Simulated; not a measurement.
# As2KRh2, PBEsol with spin-orbit coupling: a self-consistent calculation at fixed positions

Program: an electronic-structure code (development build), plane waves with its own PAW datasets. The cell is a known structure type with other elements put in, at an estimated volume. It was generated, and needn't be a real material.

## Input

Lengths are in Å, energies in eV and positions fractional. Keys for the starting density, mixing and convergence are left out.

```yaml
crystal:
  lattice:
    - [4.30224413, 0.0, 0.0]
    - [-2.15112207, 3.72585512, 0.0]
    - [0.0, 0.0, 7.24621098]
  atoms:
    - { symbol: As, position: [0.3333, 0.6667, 0.2583] }
    - { symbol: As, position: [0.6667, 0.3333, 0.7417] }
    - { symbol: K, position: [0.0, 0.0, 0.0] }
    - { symbol: Rh, position: [0.3333, 0.6667, 0.6303], spin: 1, spin_axis: [0.0, 0.0, 1.0] }
    - { symbol: Rh, position: [0.6667, 0.3333, 0.3697], spin: 1, spin_axis: [0.0, 0.0, 1.0] }
kpoints:
  mp_grid: { grid: [5, 5, 3], shift: [0.0, 0.0, 0.0] }
magnetization:
  noncollinear: true
  spin_orbit: true
scf:
  occupations: { method: cold, width: 0.0114 }
hamiltonian:
  pseudopotentials: { kind: paw_fr }
  xc: pbesol
basis:
  ecutwfc: 420
```

## Result

- Free energy: -23823.6264 eV per cell, -4764.7253 eV per atom (its zero depends on the PAW datasets)
- Energy extrapolated to zero smearing: -23823.6264 eV per cell
- Valence electrons: 73
- k-points at the start of the run: 24
- Spin: spinor wavefunctions
- Total spin moment of the cell: about (0.0, 0.0, 0.1) μB

Electrons near each atom are the smooth valence density's integral over a sphere (radii in Å: As 1.40, K 1.40, Rh 1.40). The spheres may overlap, only waves up to 11 Å⁻¹ are summed, and the values aren't ionic charges. The spin moments are the program's own, under a smooth weight round each atom that overlaps its neighbours', so an atom can show some of a neighbour's spin and they needn't add up to the total.

| Atom | Electrons | Spin moment (x, y, z), μB |
|---|---|---|
| As 1 | 13.97 | 0.00, 0.00, 0.01 |
| As 2 | 13.97 | 0.00, 0.00, 0.01 |
| K 3 | 7.93 | 0.00, 0.00, 0.00 |
| Rh 4 | 16.00 | 0.00, 0.00, 0.03 |
| Rh 5 | 16.00 | 0.00, 0.00, 0.03 |

Long-wave Fourier components of the smooth valence density, as its integral over the cell times exp(-iG·r), in electrons:

| h k l | d, Å | Re | Im |
|---|---|---|---|
| 0 0 1 | 7.246 | -14.8 | 0.00 |
| 0 1 0 | 3.726 | -17.7 | 0.00 |
| 1 0 0 | 3.726 | -17.7 | 0.00 |
| 1 -1 0 | 3.726 | -17.8 | 0.00 |
| 0 0 2 | 3.623 | -18.1 | 0.00 |
| 0 1 1 | 3.313 | 17.6 | 0.00 |
| 0 1 -1 | 3.313 | 10.1 | 0.00 |
| 1 0 1 | 3.313 | 10.1 | 0.00 |
| 1 0 -1 | 3.313 | 17.6 | 0.00 |
| 1 -1 1 | 3.313 | 17.7 | 0.00 |
| 1 -1 -1 | 3.313 | 10.1 | 0.00 |
| 0 1 2 | 2.598 | 28.4 | 0.00 |
| 0 1 -2 | 2.598 | -0.50 | 0.00 |
| 1 0 2 | 2.598 | -0.50 | 0.00 |

This state isn't known to be the ground state.
